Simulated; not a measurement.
# Ag6Se4Rb2, PBE: a self-consistent calculation at fixed positions

Program: an electronic-structure code (development build), plane waves with its own PAW datasets. The cell is a slab in vacuum. It was generated, and needn't be a real material.

## Input

Lengths are in Å, energies in eV and positions fractional. Keys for the starting density, mixing and convergence are left out.

```yaml
crystal:
  lattice:
    - [8.970101, 0.0, 0.0]
    - [-0.014668, 4.327889, 0.0]
    - [0.0, 0.0, 17.900206]
  atoms:
    - { symbol: Ag, position: [0.735728, 0.828205, 0.179161] }
    - { symbol: Ag, position: [0.473132, 0.817816, 0.095788] }
    - { symbol: Se, position: [0.908203, 0.333643, 0.156764] }
    - { symbol: Se, position: [0.319509, 0.324108, 0.122537] }
    - { symbol: Ag, position: [0.523645, 0.327928, 0.217063] }
    - { symbol: Ag, position: [0.694243, 0.317718, 0.060712] }
    - { symbol: Ag, position: [0.798946, 0.328776, 0.298118] }
    - { symbol: Ag, position: [0.746722, 0.873648, 0.397914] }
    - { symbol: Se, position: [0.543147, 0.802693, 0.310033] }
    - { symbol: Se, position: [0.001893, 0.327289, 0.392095] }
    - { symbol: Rb, position: [0.144315, 0.830058, 0.252129] }
    - { symbol: Rb, position: [0.073894, 0.821502, 0.025668] }
kpoints:
  mp_grid: { grid: [2, 4, 1], shift: [0.5, 0.5, 0.0] }
magnetization:
  spin_polarized: false
scf:
  occupations: { method: fermi_dirac }
  lower_state_search: "off"
hamiltonian:
  pseudopotentials: { kind: paw }
  xc: pbe
basis:
  ecutwfc: 420
```

## Result

- Free energy: -73956.0477 eV per cell, -6163.0040 eV per atom (its zero depends on the PAW datasets)
- Energy extrapolated to zero smearing: -73955.9507 eV per cell
- Valence electrons: 196
- k-points at the start of the run: 4
- Spin: not polarised

Electrons near each atom are the smooth valence density's integral over a sphere (radii in Å: Ag 1.40, Se 1.40, Rb 1.40). The spheres may overlap, only waves up to 11 Å⁻¹ are summed, and the values aren't ionic charges.

| Atom | Electrons |
|---|---|
| Ag 1 | 18.04 |
| Ag 2 | 18.04 |
| Se 3 | 15.02 |
| Se 4 | 15.05 |
| Ag 5 | 18.10 |
| Ag 6 | 17.94 |
| Ag 7 | 18.10 |
| Ag 8 | 17.97 |
| Se 9 | 14.98 |
| Se 10 | 14.85 |
| Rb 11 | 7.46 |
| Rb 12 | 7.44 |

Long-wave Fourier components of the smooth valence density, as its integral over the cell times exp(-iG·r), in electrons:

| h k l | d, Å | Re | Im |
|---|---|---|---|
| 0 0 1 | 17.900 | 34.4 | -141 |
| 1 0 0 | 8.970 | -19.4 | 58.3 |
| 0 0 2 | 8.950 | -31.7 | -29.5 |
| 1 0 1 | 8.020 | 21.0 | 9.94 |
| 1 0 -1 | 8.020 | -67.4 | -25.8 |
| 1 0 2 | 6.336 | -0.49 | 13.2 |
| 1 0 -2 | 6.336 | 24.1 | -42.8 |
| 0 0 3 | 5.967 | -1.90 | -36.2 |
| 1 0 3 | 4.968 | 13.1 | 5.14 |
| 1 0 -3 | 4.968 | 2.54 | 13.2 |
| 2 0 0 | 4.485 | -2.20 | 0.68 |
| 0 0 4 | 4.475 | -34.1 | -8.62 |
| 2 0 1 | 4.351 | 3.94 | 2.97 |
| 2 0 -1 | 4.351 | -4.88 | 2.58 |

This state isn't known to be the ground state.
